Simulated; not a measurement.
# RbHgF3, a composed functional: a self-consistent calculation at fixed positions

Program: an electronic-structure code (development build), plane waves with its own PAW datasets. The cell matches entry 1527534 of the Crystallography Open Database, at 0.972 times its volume per atom.

## Input

Lengths are in Å, energies in eV and positions fractional. Keys for the starting density, mixing and convergence are left out.

```yaml
crystal:
  lattice:
    - [4.427354, 0.0, 0.0]
    - [0.0, 4.427354, 0.0]
    - [0.0, 0.0, 4.427354]
  atoms:
    - { symbol: Rb, position: [0.0, 0.0, 0.0] }
    - { symbol: Hg, position: [0.5, 0.5, 0.5] }
    - { symbol: F, position: [0.0, 0.5, 0.5] }
    - { symbol: F, position: [0.5, 0.0, 0.5] }
    - { symbol: F, position: [0.5, 0.5, 0.0] }
kpoints:
  mp_grid: { grid: [3, 3, 3], shift: [0, 0, 0] }
magnetization:
  spin_polarized: false
scf:
  occupations: { method: gaussian, width: 0.0162 }
hamiltonian:
  pseudopotentials: { kind: paw }
  xc:
    exchange: pbe
    correlation: pbe
    exx: { coeff: 0.154, omega: 0.18 }
basis:
  ecutwfc: 420
```

## Result

The hybrid ran on the mesh above. Its free energy and density were then corrected to a 4×4×4 mesh, by adding the change that a PBE run showed between the two meshes.

- Free energy: -19510.2941 eV per cell, -3902.0588 eV per atom (its zero depends on the PAW datasets)
- Valence electrons: 50
- k-points at the start of the run: 4
- Spin: not polarised

Electrons near each atom are the smooth valence density's integral over a sphere (radii in Å: Rb 1.40, Hg 1.40, F 0.96). The spheres may overlap, only waves up to 11 Å⁻¹ are summed, and the values aren't ionic charges.

| Atom | Electrons |
|---|---|
| Rb 1 | 7.45 |
| Hg 2 | 18.55 |
| F 3 | 6.72 |
| F 4 | 6.72 |
| F 5 | 6.72 |

Long-wave Fourier components of the smooth valence density, as its integral over the cell times exp(-iG·r), in electrons:

| h k l | d, Å | Re | Im |
|---|---|---|---|
| 0 0 1 | 4.427 | -16.1 | 0.00 |
| 0 1 0 | 4.427 | -16.1 | 0.00 |
| 1 0 0 | 4.427 | -16.1 | 0.00 |
| 0 1 1 | 3.131 | 11.7 | 0.00 |
| 0 1 -1 | 3.131 | 11.7 | 0.00 |
| 1 0 1 | 3.131 | 11.7 | 0.00 |
| 1 0 -1 | 3.131 | 11.7 | 0.00 |
| 1 1 0 | 3.131 | 11.7 | 0.00 |
| 1 -1 0 | 3.131 | 11.7 | 0.00 |
| 1 1 1 | 2.556 | 7.45 | 0.00 |
| 1 1 -1 | 2.556 | 7.45 | 0.00 |
| 1 -1 1 | 2.556 | 7.45 | 0.00 |
| 1 -1 -1 | 2.556 | 7.45 | 0.00 |
| 0 0 2 | 2.214 | 24.9 | 0.00 |

This state isn't known to be the ground state.
